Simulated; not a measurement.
# Ni2Si2O6, a composed functional: a self-consistent calculation at fixed positions

Program: an electronic-structure code (development build), plane waves with its own PAW datasets. The cell is a known structure type with other elements put in, at an estimated volume. It was generated, and needn't be a real material.

## Input

Lengths are in Å, energies in eV and positions fractional. Keys for the starting density, mixing and convergence are left out.

```yaml
crystal:
  lattice:
    - [0.0, 5.3892539, 0.0]
    - [4.95933284, -2.69462695, 0.0]
    - [0.0, 0.0, -2.45457943]
  atoms:
    - { symbol: Ni, position: [0.5, 0.5, 0.0] }
    - { symbol: Ni, position: [0.0, 0.5, 0.0] }
    - { symbol: Si, position: [0.0, 0.0, 0.0] }
    - { symbol: Si, position: [0.5, 0.0, 0.5] }
    - { symbol: O, position: [0.702, 0.0, 0.0] }
    - { symbol: O, position: [0.298, 0.0, 0.0] }
    - { symbol: O, position: [0.336, 0.672, 0.5] }
    - { symbol: O, position: [0.664, 0.328, 0.5] }
    - { symbol: O, position: [0.115, 0.23, 0.5] }
    - { symbol: O, position: [0.885, 0.77, 0.5] }
kpoints:
  mp_grid: { grid: [4, 4, 7], shift: [0.0, 0.5, 0.5] }
magnetization:
  spin_polarized: false
scf:
  occupations: { method: fermi_dirac }
  lower_state_search: "off"
hamiltonian:
  pseudopotentials: { kind: paw }
  xc: { exchange: { rpbe: 0.45, slater: 0.55 }, correlation: pbe }
basis:
  ecutwfc: 420
```

## Result

- Free energy: -16146.2234 eV per cell, -1614.6223 eV per atom (its zero depends on the PAW datasets)
- Energy extrapolated to zero smearing: -16146.0993 eV per cell
- Valence electrons: 80
- k-points at the start of the run: 24
- Spin: not polarised

Electrons near each atom are the smooth valence density's integral over a sphere (radii in Å: Ni 1.38, Si 1.40, O 0.95). The spheres may overlap, only waves up to 11 Å⁻¹ are summed, and the values aren't ionic charges.

| Atom | Electrons |
|---|---|
| Ni 1 | 18.20 |
| Ni 2 | 18.20 |
| Si 3 | 9.49 |
| Si 4 | 9.82 |
| O 5 | 6.26 |
| O 6 | 6.26 |
| O 7 | 5.91 |
| O 8 | 5.91 |
| O 9 | 6.04 |
| O 10 | 6.04 |

Long-wave Fourier components of the smooth valence density, as its integral over the cell times exp(-iG·r), in electrons:

| h k l | d, Å | Re | Im |
|---|---|---|---|
| 0 1 0 | 4.959 | -20.1 | 0.00 |
| 1 0 0 | 4.735 | -0.58 | 0.00 |
| 1 -1 0 | 4.735 | -0.58 | 0.00 |
| 1 1 0 | 2.818 | 1.07 | 0.00 |
| 1 -2 0 | 2.818 | 1.07 | 0.00 |
| 2 -1 0 | 2.695 | -14.5 | 0.00 |
| 0 2 0 | 2.480 | 21.4 | 0.00 |
| 0 0 1 | 2.455 | 16.7 | 0.00 |
| 2 0 0 | 2.368 | 16.0 | 0.00 |
| 2 -2 0 | 2.368 | 16.0 | 0.00 |
| 0 1 1 | 2.200 | -13.3 | 0.00 |
| 0 1 -1 | 2.200 | -13.3 | 0.00 |
| 1 0 1 | 2.179 | -3.23 | 0.00 |
| 1 0 -1 | 2.179 | -3.23 | 0.00 |

This state isn't known to be the ground state.
